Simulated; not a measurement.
# Eu2In4As3, BLYP: a self-consistent calculation at fixed positions

Program: an electronic-structure code (development build), plane waves with its own PAW datasets. The cell is a crystal's, with a point defect. It was generated, and needn't be a real material.

## Input

Lengths are in Å, energies in eV and positions fractional. Keys for the starting density, mixing and convergence are left out.

```yaml
crystal:
  lattice:
    - [4.251073, 0.030344, -0.027288]
    - [-2.099257, 3.66157, -0.032698]
    - [-0.116043, -0.227559, 17.809157]
  atoms:
    - { symbol: Eu, position: [0.021968, 0.963139, 0.50113] }
    - { symbol: Eu, position: [0.973094, 0.014118, 0.002041] }
    - { symbol: In, position: [0.610186, 0.192274, 0.327695] }
    - { symbol: In, position: [0.352715, 0.706889, 0.827976] }
    - { symbol: In, position: [0.651846, 0.360976, 0.16784] }
    - { symbol: In, position: [0.412976, 0.691955, 0.668487] }
    - { symbol: As, position: [0.27456, 0.663725, 0.391589] }
    - { symbol: As, position: [0.671773, 0.371603, 0.893996] }
    - { symbol: As, position: [0.697213, 0.399945, 0.614638] }
kpoints:
  mp_grid: { grid: [5, 5, 1], shift: [0.0, 0.5, 0.5] }
magnetization:
  spin_polarized: false
scf:
  occupations: { method: fermi_dirac }
  lower_state_search: "off"
hamiltonian:
  pseudopotentials: { kind: paw }
  xc: blyp
basis:
  ecutwfc: 420
```

## Result

- Free energy: -54620.4885 eV per cell, -6068.9432 eV per atom (its zero depends on the PAW datasets)
- Energy extrapolated to zero smearing: -54620.0692 eV per cell
- Valence electrons: 131
- k-points at the start of the run: 13
- Spin: not polarised

Electrons near each atom are the smooth valence density's integral over a sphere (radii in Å: Eu 1.40, In 1.40, As 1.40). The spheres may overlap, only waves up to 11 Å⁻¹ are summed, and the values aren't ionic charges.

| Atom | Electrons |
|---|---|
| Eu 1 | 14.76 |
| Eu 2 | 14.71 |
| In 3 | 11.60 |
| In 4 | 11.49 |
| In 5 | 11.33 |
| In 6 | 11.62 |
| As 7 | 14.33 |
| As 8 | 14.18 |
| As 9 | 14.31 |

Long-wave Fourier components of the smooth valence density, as its integral over the cell times exp(-iG·r), in electrons:

| h k l | d, Å | Re | Im |
|---|---|---|---|
| 0 0 1 | 17.804 | -10.9 | 9.48 |
| 0 0 2 | 8.902 | 13.5 | 12.3 |
| 0 0 3 | 5.935 | 7.87 | 11.0 |
| 0 0 4 | 4.451 | -25.5 | 5.71 |
| 1 0 0 | 3.702 | -13.4 | 11.1 |
| 0 1 0 | 3.676 | -9.01 | -1.81 |
| 1 -1 0 | 3.658 | -11.2 | -13.0 |
| 1 0 -1 | 3.642 | 0.68 | 17.4 |
| 0 1 -1 | 3.618 | 13.8 | -2.26 |
| 1 0 1 | 3.608 | 2.67 | 6.33 |
| 1 -1 1 | 3.584 | 1.28 | 1.40 |
| 0 1 1 | 3.582 | -10.3 | -21.9 |
| 1 -1 -1 | 3.582 | 13.8 | -5.72 |
| 0 0 5 | 3.561 | 9.46 | -4.30 |

This state isn't known to be the ground state.
